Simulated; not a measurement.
# Mn2Br6Cs2, r2SCAN: a self-consistent calculation at fixed positions

Program: an electronic-structure code (development build), plane waves with its own PAW datasets. The cell matches entry 1532232 of the Crystallography Open Database, at 0.999 times its volume per atom.

## Input

Lengths are in Å, energies in eV and positions fractional. Keys for the starting density, mixing and convergence are left out.

```yaml
crystal:
  lattice:
    - [3.807897, 6.59547, 0.0]
    - [-3.807897, 6.59547, 0.0]
    - [0.0, 0.0, 6.517112]
  atoms:
    - { symbol: Mn, position: [0.0, 0.0, 0.0] }
    - { symbol: Mn, position: [0.0, 0.0, 0.5] }
    - { symbol: Br, position: [0.153, 0.153, 0.25] }
    - { symbol: Br, position: [0.847, 0.306, 0.75] }
    - { symbol: Br, position: [0.694, 0.153, 0.25] }
    - { symbol: Br, position: [0.847, 0.847, 0.75] }
    - { symbol: Br, position: [0.153, 0.694, 0.25] }
    - { symbol: Br, position: [0.306, 0.847, 0.75] }
    - { symbol: Cs, position: [0.3333, 0.3334, 0.75] }
    - { symbol: Cs, position: [0.6666, 0.6667, 0.25] }
kpoints:
  mp_grid: { grid: [3, 3, 3], shift: [0.0, 0.0, 0.0] }
magnetization:
  spin_polarized: false
scf:
  occupations: { method: fermi_dirac, width: 0.0107 }
  lower_state_search: "off"
hamiltonian:
  pseudopotentials: { kind: paw }
  xc: r2scan
basis:
  ecutwfc: 500
```

## Result

- Free energy: -35946.4116 eV per cell, -3594.6412 eV per atom (its zero depends on the PAW datasets)
- Energy extrapolated to zero smearing: -35946.4105 eV per cell
- Valence electrons: 90
- k-points at the start of the run: 8
- Spin: not polarised

Electrons near each atom are the smooth valence density's integral over a sphere (radii in Å: Mn 1.40, Br 1.40, Cs 1.40). The spheres may overlap, only waves up to 11 Å⁻¹ are summed, and the values aren't ionic charges.

| Atom | Electrons |
|---|---|
| Mn 1 | 14.17 |
| Mn 2 | 14.17 |
| Br 3 | 6.13 |
| Br 4 | 6.13 |
| Br 5 | 6.13 |
| Br 6 | 6.13 |
| Br 7 | 6.13 |
| Br 8 | 6.13 |
| Cs 9 | 6.67 |
| Cs 10 | 6.67 |

Long-wave Fourier components of the smooth valence density, as its integral over the cell times exp(-iG·r), in electrons:

| h k l | d, Å | Re | Im |
|---|---|---|---|
| 0 1 0 | 6.596 | 29.9 | 0.00 |
| 1 0 0 | 6.596 | 29.9 | 0.00 |
| 1 1 0 | 6.596 | 29.9 | 0.00 |
| 0 1 1 | 4.636 | 2.51 | 0.00 |
| 0 1 -1 | 4.636 | -2.51 | 0.00 |
| 1 0 1 | 4.636 | 2.51 | 0.00 |
| 1 0 -1 | 4.636 | -2.51 | 0.00 |
| 1 1 1 | 4.636 | -2.51 | 0.00 |
| 1 1 -1 | 4.636 | 2.51 | 0.00 |
| 1 -1 0 | 3.808 | 24.3 | 0.01 |
| 1 2 0 | 3.808 | 24.3 | 0.00 |
| 2 1 0 | 3.808 | 24.3 | 0.00 |
| 0 2 0 | 3.298 | 8.46 | 0.00 |
| 2 0 0 | 3.298 | 8.46 | 0.00 |

This state isn't known to be the ground state.
